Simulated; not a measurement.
# GaSbAu, a composed functional: a self-consistent calculation at fixed positions

Program: an electronic-structure code (development build), plane waves with its own PAW datasets. The cell is a known structure type with other elements put in, then strained and with its atoms displaced. It was generated, and needn't be a real material.

## Input

Lengths are in Å, energies in eV and positions fractional. Keys for the starting density, mixing and convergence are left out.

```yaml
crystal:
  lattice:
    - [0.031692, 3.374373, 3.365885]
    - [3.270642, 0.08837, 3.309207]
    - [3.295584, 3.342636, 0.063428]
  atoms:
    - { symbol: Ga, position: [0.989718, 0.008623, 0.979883] }
    - { symbol: Sb, position: [0.508251, 0.50875, 0.50709] }
    - { symbol: Au, position: [0.247403, 0.255139, 0.244221] }
kpoints:
  mp_grid: { grid: [5, 5, 5], shift: [0.0, 0.0, 0.5] }
magnetization:
  spin_polarized: false
scf:
  occupations: { method: fermi_dirac }
  lower_state_search: "off"
hamiltonian:
  pseudopotentials: { kind: paw }
  xc: { exchange: rpw86, correlation: pbe }
basis:
  ecutwfc: 420
```

## Result

- Free energy: -23577.4014 eV per cell, -7859.1338 eV per atom (its zero depends on the PAW datasets)
- Energy extrapolated to zero smearing: -23577.3788 eV per cell
- Valence electrons: 47
- k-points at the start of the run: 63
- Spin: not polarised

Electrons near each atom are the smooth valence density's integral over a sphere (radii in Å: Ga 1.40, Sb 1.40, Au 1.40). The spheres may overlap, only waves up to 11 Å⁻¹ are summed, and the values aren't ionic charges.

| Atom | Electrons |
|---|---|
| Ga 1 | 11.81 |
| Sb 2 | 13.04 |
| Au 3 | 17.90 |

Long-wave Fourier components of the smooth valence density, as its integral over the cell times exp(-iG·r), in electrons:

| h k l | d, Å | Re | Im |
|---|---|---|---|
| 1 1 1 | 3.875 | -0.63 | 17.0 |
| 1 0 0 | 3.826 | -0.13 | -12.8 |
| 0 0 1 | 3.778 | 0.11 | -12.1 |
| 0 1 0 | 3.740 | -0.74 | -13.7 |
| 1 0 1 | 3.312 | 6.22 | 0.22 |
| 1 1 0 | 3.304 | 6.37 | -0.72 |
| 0 1 1 | 3.267 | 6.32 | -0.31 |
| 2 1 1 | 2.383 | 23.8 | 0.48 |
| 1 1 2 | 2.346 | 23.3 | 1.18 |
| 1 2 1 | 2.325 | 23.3 | -0.87 |
| 1 0 -1 | 2.321 | 23.4 | -0.71 |
| 1 -1 0 | 2.306 | 23.2 | 1.35 |
| 0 1 -1 | 2.298 | 23.0 | -2.04 |
| 2 1 2 | 2.025 | 1.40 | -3.36 |

This state isn't known to be the ground state.
